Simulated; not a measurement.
# N, PBE: a self-consistent calculation at fixed positions

Program: an electronic-structure code (development build), plane waves with its own PAW datasets. The system is an isolated atom, molecule or cluster in a periodic box.

## Input

Lengths are in Å, energies in eV and positions fractional. Keys for the starting density, mixing and convergence are left out.

```yaml
crystal:
  lattice:
    - [9.276728, 0.0, 0.0]
    - [0.0, 9.580091, 0.0]
    - [0.0, 0.0, 6.483863]
  atoms:
    - { symbol: "N", position: [0.131458, 0.059463, 0.333984] }
kpoints:
  mp_grid: { grid: [1, 1, 1], shift: [0.0, 0.0, 0.0] }
magnetization:
  spin_polarized: false
scf:
  occupations: { method: fermi_dirac }
  lower_state_search: "off"
hamiltonian:
  pseudopotentials: { kind: paw }
  xc: pbe
basis:
  ecutwfc: 420
```

## Result

- Free energy: -376.0212 eV per cell, -376.0212 eV per atom (its zero depends on the PAW datasets)
- Energy extrapolated to zero smearing: -375.8132 eV per cell
- Valence electrons: 5
- k-points at the start of the run: 1
- Spin: not polarised

Electrons near each atom are the smooth valence density's integral over a sphere (radii in Å: N 1.02). The spheres may overlap, only waves up to 11 Å⁻¹ are summed, and the values aren't ionic charges.

| Atom | Electrons |
|---|---|
| N 1 | 3.99 |

Long-wave Fourier components of the smooth valence density, as its integral over the cell times exp(-iG·r), in electrons:

| h k l | d, Å | Re | Im |
|---|---|---|---|
| 0 1 0 | 9.580 | 4.42 | -1.73 |
| 1 0 0 | 9.277 | 3.21 | -3.48 |
| 1 1 0 | 6.664 | 1.63 | -4.20 |
| 1 -1 0 | 6.664 | 4.05 | -1.97 |
| 0 0 1 | 6.484 | -2.26 | -3.87 |
| 0 1 1 | 5.370 | -3.35 | -2.65 |
| 0 1 -1 | 5.370 | -0.66 | 4.21 |
| 1 0 1 | 5.314 | -4.15 | -0.92 |
| 1 0 -1 | 5.314 | 1.25 | 4.06 |
| 0 2 0 | 4.790 | 3.01 | -2.79 |
| 1 1 1 | 4.647 | -4.00 | 0.63 |
| 1 1 -1 | 4.647 | 2.52 | 3.17 |
| 1 -1 1 | 4.647 | -3.37 | -2.26 |
| 1 -1 -1 | 4.647 | -0.30 | 4.04 |

This state isn't known to be the ground state.
